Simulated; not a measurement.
# ReSc, a composed functional: a self-consistent calculation at fixed positions

Program: an electronic-structure code (development build), plane waves with its own PAW datasets. The cell is a known structure type with other elements put in, at an estimated volume. It was generated, and needn't be a real material.

## Input

Lengths are in Å, energies in eV and positions fractional. Keys for the starting density, mixing and convergence are left out.

```yaml
crystal:
  lattice:
    - [0.0, 2.567704, 2.567704]
    - [2.567704, 0.0, 2.567704]
    - [2.567704, 2.567704, 0.0]
  atoms:
    - { symbol: Re, position: [0.5, 0.5, 0.5] }
    - { symbol: Sc, position: [0.0, 0.0, 0.0] }
kpoints:
  mp_grid: { grid: [6, 6, 6], shift: [0.0, 0.0, 0.0] }
magnetization:
  spin_polarized: false
scf:
  occupations: { method: gaussian, width: 0.0281 }
  lower_state_search: "off"
hamiltonian:
  pseudopotentials: { kind: paw }
  xc: { exchange: slater, correlation: pbe }
basis:
  ecutwfc: 420
```

## Result

- Free energy: -12584.8663 eV per cell, -6292.4332 eV per atom (its zero depends on the PAW datasets)
- Energy extrapolated to zero smearing: -12584.8645 eV per cell
- Valence electrons: 26
- k-points at the start of the run: 16
- Spin: not polarised

Electrons near each atom are the smooth valence density's integral over a sphere (radii in Å: Re 1.40, Sc 1.40). The spheres may overlap, only waves up to 11 Å⁻¹ are summed, and the values aren't ionic charges.

| Atom | Electrons |
|---|---|
| Re 1 | 13.75 |
| Sc 2 | 10.37 |

Long-wave Fourier components of the smooth valence density, as its integral over the cell times exp(-iG·r), in electrons:

| h k l | d, Å | Re | Im |
|---|---|---|---|
| 0 0 1 | 2.965 | -1.79 | 0.00 |
| 0 1 0 | 2.965 | -1.79 | 0.00 |
| 1 0 0 | 2.965 | -1.79 | 0.00 |
| 1 1 1 | 2.965 | -1.79 | 0.00 |
| 0 1 1 | 2.568 | 12.3 | 0.00 |
| 1 0 1 | 2.568 | 12.3 | 0.00 |
| 1 1 0 | 2.568 | 12.3 | 0.00 |
| 0 1 -1 | 1.816 | 7.24 | 0.00 |
| 1 0 -1 | 1.816 | 7.24 | 0.00 |
| 1 1 2 | 1.816 | 7.24 | 0.00 |
| 1 -1 0 | 1.816 | 7.24 | 0.00 |
| 1 2 1 | 1.816 | 7.24 | 0.00 |
| 2 1 1 | 1.816 | 7.24 | 0.00 |
| 0 1 2 | 1.548 | 0.04 | 0.00 |

This state isn't known to be the ground state.
